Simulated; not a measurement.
# Ga2Se4Cd, a composed functional: a self-consistent calculation at fixed positions

Program: an electronic-structure code (development build), plane waves with its own PAW datasets. The cell is a slab in vacuum. It was generated, and needn't be a real material.

## Input

Lengths are in Å, energies in eV and positions fractional. Keys for the starting density, mixing and convergence are left out.

```yaml
crystal:
  lattice:
    - [5.256864, 0.0, 0.0]
    - [-2.67031, 5.695452, 0.0]
    - [0.0, 0.0, 13.098846]
  atoms:
    - { symbol: Ga, position: [0.73452, 0.543216, 0.042573] }
    - { symbol: Se, position: [0.492082, 0.52066, 0.160382] }
    - { symbol: Se, position: [0.625555, 0.986387, 0.250811] }
    - { symbol: Se, position: [0.11, 0.69973, 0.324232] }
    - { symbol: Se, position: [0.28121, 0.884303, 0.10822] }
    - { symbol: Ga, position: [0.680002, 0.361024, 0.316585] }
    - { symbol: Cd, position: [0.081738, 0.196669, 0.112795] }
kpoints:
  mp_grid: { grid: [4, 3, 1], shift: [0.0, 0.5, 0.0] }
magnetization:
  spin_polarized: false
scf:
  occupations: { method: fermi_dirac }
  lower_state_search: "off"
hamiltonian:
  pseudopotentials: { kind: paw }
  xc: { exchange: r2scan, correlation: pbe }
basis:
  ecutwfc: 500
```

## Result

- Free energy: -37753.9016 eV per cell, -5393.4145 eV per atom (its zero depends on the PAW datasets)
- Energy extrapolated to zero smearing: -37753.8812 eV per cell
- Valence electrons: 110
- k-points at the start of the run: 7
- Spin: not polarised

Electrons near each atom are the smooth valence density's integral over a sphere (radii in Å: Ga 1.40, Se 1.40, Cd 1.40). The spheres may overlap, only waves up to 11 Å⁻¹ are summed, and the values aren't ionic charges.

| Atom | Electrons |
|---|---|
| Ga 1 | 12.32 |
| Se 2 | 15.66 |
| Se 3 | 15.01 |
| Se 4 | 14.94 |
| Se 5 | 14.97 |
| Ga 6 | 11.89 |
| Cd 7 | 18.77 |

Long-wave Fourier components of the smooth valence density, as its integral over the cell times exp(-iG·r), in electrons:

| h k l | d, Å | Re | Im |
|---|---|---|---|
| 0 0 1 | 13.099 | 35.2 | -80.2 |
| 0 0 2 | 6.549 | -21.4 | -30.7 |
| 0 1 0 | 5.696 | -6.49 | 4.00 |
| 0 1 1 | 5.223 | 2.21 | -2.82 |
| 0 1 -1 | 5.223 | -3.42 | -4.83 |
| 1 -1 0 | 4.786 | -5.81 | -11.9 |
| 1 0 0 | 4.760 | -6.14 | -0.51 |
| 1 -1 1 | 4.496 | 14.9 | 9.67 |
| 1 -1 -1 | 4.496 | 22.3 | -8.59 |
| 1 0 1 | 4.473 | -2.62 | 1.60 |
| 1 0 -1 | 4.473 | -1.59 | -14.4 |
| 0 0 3 | 4.366 | 3.00 | -16.1 |
| 0 1 2 | 4.298 | -14.1 | -7.86 |
| 0 1 -2 | 4.298 | 1.48 | 4.31 |

This state isn't known to be the ground state.
